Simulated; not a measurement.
# Bi4MnS7, r2SCAN: a self-consistent calculation at fixed positions

Program: an electronic-structure code (development build), plane waves with its own PAW datasets. The cell is strained, with displaced atoms. It was generated, and needn't be a real material.

## Input

Lengths are in Å, energies in eV and positions fractional. Keys for the starting density, mixing and convergence are left out.

```yaml
crystal:
  lattice:
    - [0.002565, 3.95823, -0.023858]
    - [6.459361, -1.974943, 0.034089]
    - [2.975166, 0.070702, -11.516795]
  atoms:
    - { symbol: Bi, position: [0.116417, 0.236172, 0.075128] }
    - { symbol: Bi, position: [0.898176, 0.754221, 0.927524] }
    - { symbol: Bi, position: [0.318374, 0.646784, 0.345301] }
    - { symbol: Bi, position: [0.687984, 0.371856, 0.662444] }
    - { symbol: Mn, position: [0.00673, 0.000468, 0.496998] }
    - { symbol: S, position: [0.980721, 0.946868, 0.290038] }
    - { symbol: S, position: [0.028198, 0.070343, 0.701482] }
    - { symbol: S, position: [0.256238, 0.510864, 0.855154] }
    - { symbol: S, position: [0.718041, 0.471925, 0.147484] }
    - { symbol: S, position: [0.355517, 0.699259, 0.549678] }
    - { symbol: S, position: [0.634231, 0.29049, 0.444885] }
    - { symbol: S, position: [0.508508, 0.007521, 0.997431] }
kpoints:
  mp_grid: { grid: [5, 3, 2], shift: [0.5, 0.5, 0.5] }
magnetization:
  spin_polarized: false
scf:
  occupations: { method: fermi_dirac }
  lower_state_search: "off"
hamiltonian:
  pseudopotentials: { kind: paw }
  xc: r2scan
basis:
  ecutwfc: 500
```

## Result

- Free energy: -59891.4712 eV per cell, -4990.9559 eV per atom (its zero depends on the PAW datasets)
- Energy extrapolated to zero smearing: -59891.3484 eV per cell
- Valence electrons: 117
- k-points at the start of the run: 15
- Spin: not polarised

Electrons near each atom are the smooth valence density's integral over a sphere (radii in Å: Bi 1.40, Mn 1.40, S 1.32). The spheres may overlap, only waves up to 11 Å⁻¹ are summed, and the values aren't ionic charges.

| Atom | Electrons |
|---|---|
| Bi 1 | 12.66 |
| Bi 2 | 12.61 |
| Bi 3 | 12.63 |
| Bi 4 | 12.58 |
| Mn 5 | 13.95 |
| S 6 | 5.30 |
| S 7 | 5.26 |
| S 8 | 5.27 |
| S 9 | 5.26 |
| S 10 | 5.31 |
| S 11 | 5.22 |
| S 12 | 5.32 |

Long-wave Fourier components of the smooth valence density, as its integral over the cell times exp(-iG·r), in electrons:

| h k l | d, Å | Re | Im |
|---|---|---|---|
| 0 0 1 | 11.526 | -5.84 | -0.34 |
| 0 1 0 | 6.261 | 0.30 | -0.46 |
| 0 1 1 | 6.178 | -0.14 | -2.94 |
| 0 0 2 | 5.763 | 19.7 | 0.76 |
| 0 1 -1 | 5.008 | -8.45 | 0.90 |
| 0 1 2 | 4.883 | -13.7 | 1.40 |
| 0 0 3 | 3.842 | 9.08 | -1.57 |
| 0 1 -2 | 3.799 | 42.4 | 0.42 |
| 1 -1 0 | 3.776 | 15.5 | -1.55 |
| 1 0 0 | 3.772 | 16.8 | -1.24 |
| 0 1 3 | 3.708 | -31.4 | 0.45 |
| 1 0 1 | 3.679 | -7.70 | 1.13 |
| 1 -1 -1 | 3.657 | -8.72 | -0.10 |
| 1 -1 1 | 3.523 | 13.3 | -1.20 |

This state isn't known to be the ground state.
